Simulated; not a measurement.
# Sn2Er2Au2, PBE: a self-consistent calculation at fixed positions

Program: an electronic-structure code (development build), plane waves with its own PAW datasets. The cell matches entry 1510129 of the Crystallography Open Database, at 1.011 times its volume per atom.

## Input

Lengths are in Å, energies in eV and positions fractional. Keys for the starting density, mixing and convergence are left out.

```yaml
crystal:
  lattice:
    - [0.0, 3.3147625, 3.3147625]
    - [6.629525, 0.0, 6.629525]
    - [3.3147625, 3.3147625, 0.0]
  atoms:
    - { symbol: Sn, position: [0.0, 0.0, 0.0] }
    - { symbol: Sn, position: [0.0, 0.5, 0.0] }
    - { symbol: Er, position: [0.5, 0.25, 0.5], spin: 3.0 }
    - { symbol: Er, position: [0.5, 0.75, 0.5], spin: 3.0 }
    - { symbol: Au, position: [0.25, 0.125, 0.25] }
    - { symbol: Au, position: [0.25, 0.625, 0.25] }
kpoints:
  mp_grid: { grid: [5, 3, 5], shift: [0.0, 0.0, 0.0] }
magnetization:
  spin_polarized: true
scf:
  occupations: { method: fermi_dirac, width: 0.011 }
hamiltonian:
  pseudopotentials: { kind: paw }
  xc: pbe
basis:
  ecutwfc: 420
```

## Result

- Free energy: -62526.0383 eV per cell, -10421.0064 eV per atom (its zero depends on the PAW datasets)
- Energy extrapolated to zero smearing: -62526.0328 eV per cell
- Valence electrons: 110
- k-points at the start of the run: 38 (the crystal's symmetry wasn't imposed)
- Spin: collinear
- Total spin moment of the cell: about 5.5 μB

Electrons near each atom are the smooth valence density's integral over a sphere (radii in Å: Sn 1.40, Er 1.40, Au 1.40). The spheres may overlap, only waves up to 11 Å⁻¹ are summed, and the values aren't ionic charges. The spin moments are the program's own, from other spheres that don't overlap.

| Atom | Electrons | Spin moment, μB |
|---|---|---|
| Sn 1 | 12.33 | 0.01 |
| Sn 2 | 12.33 | 0.01 |
| Er 3 | 19.97 | 2.64 |
| Er 4 | 19.97 | 2.64 |
| Au 5 | 18.04 | 0.01 |
| Au 6 | 18.04 | 0.01 |

Long-wave Fourier components of the smooth valence density, as its integral over the cell times exp(-iG·r), in electrons:

| h k l | d, Å | Re | Im |
|---|---|---|---|
| 0 2 0 | 3.828 | -13.5 | -28.0 |
| 1 0 0 | 3.828 | -13.5 | -28.0 |
| 0 0 1 | 3.828 | -13.5 | -28.0 |
| 1 2 1 | 3.828 | -13.5 | 28.0 |
| 1 2 0 | 3.315 | 23.0 | 0.00 |
| 0 2 1 | 3.315 | 23.0 | 0.00 |
| 1 0 1 | 3.315 | 23.0 | 0.00 |
| 0 2 -1 | 2.344 | 54.4 | 0.00 |
| 1 0 -1 | 2.344 | 54.3 | 0.00 |
| 1 4 1 | 2.344 | 54.4 | 0.00 |
| 1 -2 0 | 2.344 | 54.4 | 0.00 |
| 2 2 1 | 2.344 | 54.4 | 0.00 |
| 1 2 2 | 2.344 | 54.4 | 0.00 |
| 1 4 0 | 1.999 | -10.0 | 13.8 |

This state isn't known to be the ground state. An open f shell has many self-consistent states, and a run often ends in a higher one.
